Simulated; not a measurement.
# Na5SCoO2, a composed functional: a self-consistent calculation at fixed positions

Program: an electronic-structure code (development build), plane waves with its own PAW datasets. The cell is a slab in vacuum. It was generated, and needn't be a real material.

## Input

Lengths are in Å, energies in eV and positions fractional. Keys for the starting density, mixing and convergence are left out.

```yaml
crystal:
  lattice:
    - [4.592732, 0.0, 0.0]
    - [-0.281475, 9.227817, 0.0]
    - [0.0, 0.0, 20.0347897]
  atoms:
    - { symbol: Na, position: [0.006654, 0.533334, 0.424262] }
    - { symbol: S, position: [0.509722, 0.661121, 0.52152436] }
    - { symbol: Na, position: [0.504184, 0.3516, 0.47069255] }
    - { symbol: Na, position: [0.052501, 0.480525, 0.57226904] }
    - { symbol: Na, position: [0.523587, 0.972494, 0.575738] }
    - { symbol: Na, position: [0.006055, 0.838461, 0.4735322] }
    - { symbol: Co, position: [0.021582, 0.152094, 0.5238862] }
    - { symbol: O, position: [0.007244, 0.325042, 0.47974314] }
    - { symbol: O, position: [0.054408, 0.996892, 0.56728397] }
kpoints:
  mp_grid: { grid: [4, 2, 1], shift: [0.0, 0.0, 0.0] }
magnetization:
  spin_polarized: false
scf:
  occupations: { method: fermi_dirac }
  lower_state_search: "off"
hamiltonian:
  pseudopotentials: { kind: paw }
  xc: { exchange: r2scan, correlation: pbe }
efield:
  axis: 3
  dipole_correction: true
basis:
  ecutwfc: 500
```

## Result

- Free energy: -14618.5736 eV per cell, -1624.2860 eV per atom (its zero depends on the PAW datasets)
- Energy extrapolated to zero smearing: -14618.4227 eV per cell
- Valence electrons: 80
- k-points at the start of the run: 6
- Spin: not polarised

Electrons near each atom are the smooth valence density's integral over a sphere (radii in Å: Na 1.40, S 1.32, Co 1.39, O 0.95). The spheres may overlap, only waves up to 11 Å⁻¹ are summed, and the values aren't ionic charges.

| Atom | Electrons |
|---|---|
| Na 1 | 8.26 |
| S 2 | 5.22 |
| Na 3 | 8.32 |
| Na 4 | 8.22 |
| Na 5 | 8.31 |
| Na 6 | 8.22 |
| Co 7 | 17.39 |
| O 8 | 5.67 |
| O 9 | 5.70 |

Long-wave Fourier components of the smooth valence density, as its integral over the cell times exp(-iG·r), in electrons:

| h k l | d, Å | Re | Im |
|---|---|---|---|
| 0 0 1 | 20.035 | -75.4 | 5.85 |
| 0 0 2 | 10.017 | 62.7 | -10.4 |
| 0 1 0 | 9.228 | 0.81 | -11.2 |
| 0 1 1 | 8.382 | 0.01 | 19.2 |
| 0 1 -1 | 8.382 | -2.19 | 3.30 |
| 0 1 2 | 6.787 | -0.25 | -25.5 |
| 0 1 -2 | 6.787 | 3.84 | 2.74 |
| 0 0 3 | 6.678 | -45.0 | 12.4 |
| 0 1 3 | 5.410 | 0.09 | 28.8 |
| 0 1 -3 | 5.410 | -5.45 | -6.02 |
| 0 0 4 | 5.009 | 26.0 | -11.4 |
| 0 2 0 | 4.614 | 11.1 | 1.93 |
| 1 0 0 | 4.591 | 28.0 | -5.56 |
| 0 2 1 | 4.496 | -6.40 | 4.05 |

This state isn't known to be the ground state.
